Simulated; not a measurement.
# LaH2, PBE: a self-consistent calculation at fixed positions

Program: an electronic-structure code (development build), plane waves with its own PAW datasets. The cell is a crystal's, with a point defect. It was generated, and needn't be a real material.

## Input

Lengths are in Å, energies in eV and positions fractional. Keys for the starting density, mixing and convergence are left out.

```yaml
crystal:
  lattice:
    - [-0.01558, 2.652474, 2.632012]
    - [2.624282, -0.007432, 2.623863]
    - [2.779098, 2.799142, -0.162248]
  atoms:
    - { symbol: La, position: [0.964856, 0.973946, 0.037641] }
    - { symbol: H, position: [0.291158, 0.223597, 0.352044] }
    - { symbol: H, position: [0.752496, 0.736109, 0.758358] }
kpoints:
  mp_grid: { grid: [6, 6, 5], shift: [0.0, 0.0, 0.5] }
magnetization:
  spin_polarized: false
scf:
  occupations: { method: fermi_dirac }
  lower_state_search: "off"
hamiltonian:
  pseudopotentials: { kind: paw }
  xc: pbe
basis:
  ecutwfc: 420
```

## Result

- Free energy: -6283.2856 eV per cell, -2094.4285 eV per atom (its zero depends on the PAW datasets)
- Energy extrapolated to zero smearing: -6283.2709 eV per cell
- Valence electrons: 13
- k-points at the start of the run: 92
- Spin: not polarised

Electrons near each atom are the smooth valence density's integral over a sphere (radii in Å: La 1.40, H 0.66). The spheres may overlap, only waves up to 11 Å⁻¹ are summed, and the values aren't ionic charges.

| Atom | Electrons |
|---|---|
| La 1 | 8.29 |
| H 2 | 0.71 |
| H 3 | 0.70 |

Long-wave Fourier components of the smooth valence density, as its integral over the cell times exp(-iG·r), in electrons:

| h k l | d, Å | Re | Im |
|---|---|---|---|
| 0 0 1 | 3.315 | 4.09 | -0.94 |
| 1 0 0 | 3.086 | 3.89 | 0.92 |
| 0 1 0 | 3.073 | 4.16 | 0.69 |
| 1 1 1 | 3.061 | 4.63 | 0.39 |
| 1 0 1 | 2.724 | 2.22 | 0.58 |
| 0 1 1 | 2.703 | 1.97 | 0.07 |
| 1 1 0 | 2.702 | 1.66 | 1.27 |
| 0 1 -1 | 1.972 | 2.10 | 0.97 |
| 1 0 -1 | 1.972 | 2.18 | 0.81 |
| 1 1 2 | 1.967 | 1.96 | -0.63 |
| 1 -1 0 | 1.874 | 1.94 | -0.17 |
| 2 1 1 | 1.868 | 1.70 | 0.01 |
| 1 2 1 | 1.855 | 1.79 | 0.13 |
| 1 0 2 | 1.698 | 0.88 | -0.48 |

This state isn't known to be the ground state.
